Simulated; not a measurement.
# Ba3V2O8, a composed functional: a self-consistent calculation at fixed positions

Program: an electronic-structure code (development build), plane waves with its own PAW datasets. The cell matches entry 9017819 of the Crystallography Open Database, at 0.963 times its volume per atom.

## Input

Lengths are in Å, energies in eV and positions fractional. Keys for the starting density, mixing and convergence are left out.

```yaml
crystal:
  lattice:
    - [2.85083577, 1.64593262, 7.0247501]
    - [-2.85083577, 1.64593262, 7.0247501]
    - [0.0, -3.29186525, 7.0247501]
  atoms:
    - { symbol: Ba, position: [0.0, 0.0, 0.0] }
    - { symbol: Ba, position: [0.79487, 0.79486, 0.79487] }
    - { symbol: Ba, position: [0.20513, 0.20514, 0.20513] }
    - { symbol: V, position: [0.40732, 0.40733, 0.40732] }
    - { symbol: V, position: [0.59268, 0.59267, 0.59268] }
    - { symbol: O, position: [0.75781, 0.27291, 0.27291] }
    - { symbol: O, position: [0.27291, 0.75781, 0.27291] }
    - { symbol: O, position: [0.27291, 0.27291, 0.75781] }
    - { symbol: O, position: [0.72709, 0.72709, 0.24219] }
    - { symbol: O, position: [0.72709, 0.24219, 0.72709] }
    - { symbol: O, position: [0.24219, 0.72709, 0.72709] }
    - { symbol: O, position: [0.32819, 0.3282, 0.32819] }
    - { symbol: O, position: [0.67181, 0.6718, 0.67181] }
kpoints:
  mp_grid: { grid: [4, 4, 4], shift: [0.0, 0.0, 0.0] }
magnetization:
  spin_polarized: false
scf:
  occupations: { method: fermi_dirac, width: 0.1166 }
  lower_state_search: "off"
hamiltonian:
  pseudopotentials: { kind: paw }
  xc:
    exchange: { pbe: { weight: 1.0, kappa: 0.944, mu: 0.156 } }
    correlation: pbe
basis:
  ecutwfc: 420
```

## Result

- Free energy: -27966.0598 eV per cell, -2151.2354 eV per atom (its zero depends on the PAW datasets)
- Energy extrapolated to zero smearing: -27966.0598 eV per cell
- Valence electrons: 104
- k-points at the start of the run: 13
- Spin: not polarised

Electrons near each atom are the smooth valence density's integral over a sphere (radii in Å: Ba 1.40, V 1.40, O 0.95). The spheres may overlap, only waves up to 11 Å⁻¹ are summed, and the values aren't ionic charges.

| Atom | Electrons |
|---|---|
| Ba 1 | 7.38 |
| Ba 2 | 7.40 |
| Ba 3 | 7.40 |
| V 4 | 15.26 |
| V 5 | 15.26 |
| O 6 | 5.73 |
| O 7 | 5.73 |
| O 8 | 5.73 |
| O 9 | 5.73 |
| O 10 | 5.73 |
| O 11 | 5.73 |
| O 12 | 5.72 |
| O 13 | 5.72 |

Long-wave Fourier components of the smooth valence density, as its integral over the cell times exp(-iG·r), in electrons:

| h k l | d, Å | Re | Im |
|---|---|---|---|
| 1 1 1 | 7.025 | 0.18 | 0.00 |
| 0 1 0 | 4.808 | -15.5 | 0.00 |
| 1 0 0 | 4.808 | -15.5 | 0.00 |
| 0 0 1 | 4.808 | -15.5 | 0.00 |
| 1 1 0 | 4.471 | 8.85 | 0.00 |
| 0 1 1 | 4.471 | 8.85 | 0.00 |
| 1 0 1 | 4.471 | 8.85 | 0.00 |
| 1 2 1 | 3.603 | -16.3 | 0.00 |
| 2 1 1 | 3.603 | -16.3 | 0.00 |
| 1 1 2 | 3.603 | -16.3 | 0.00 |
| 2 2 2 | 3.512 | -24.9 | 0.00 |
| 2 2 1 | 3.206 | 18.2 | 0.00 |
| 1 2 2 | 3.206 | 18.2 | 0.00 |
| 2 1 2 | 3.206 | 18.2 | 0.00 |

This state isn't known to be the ground state.
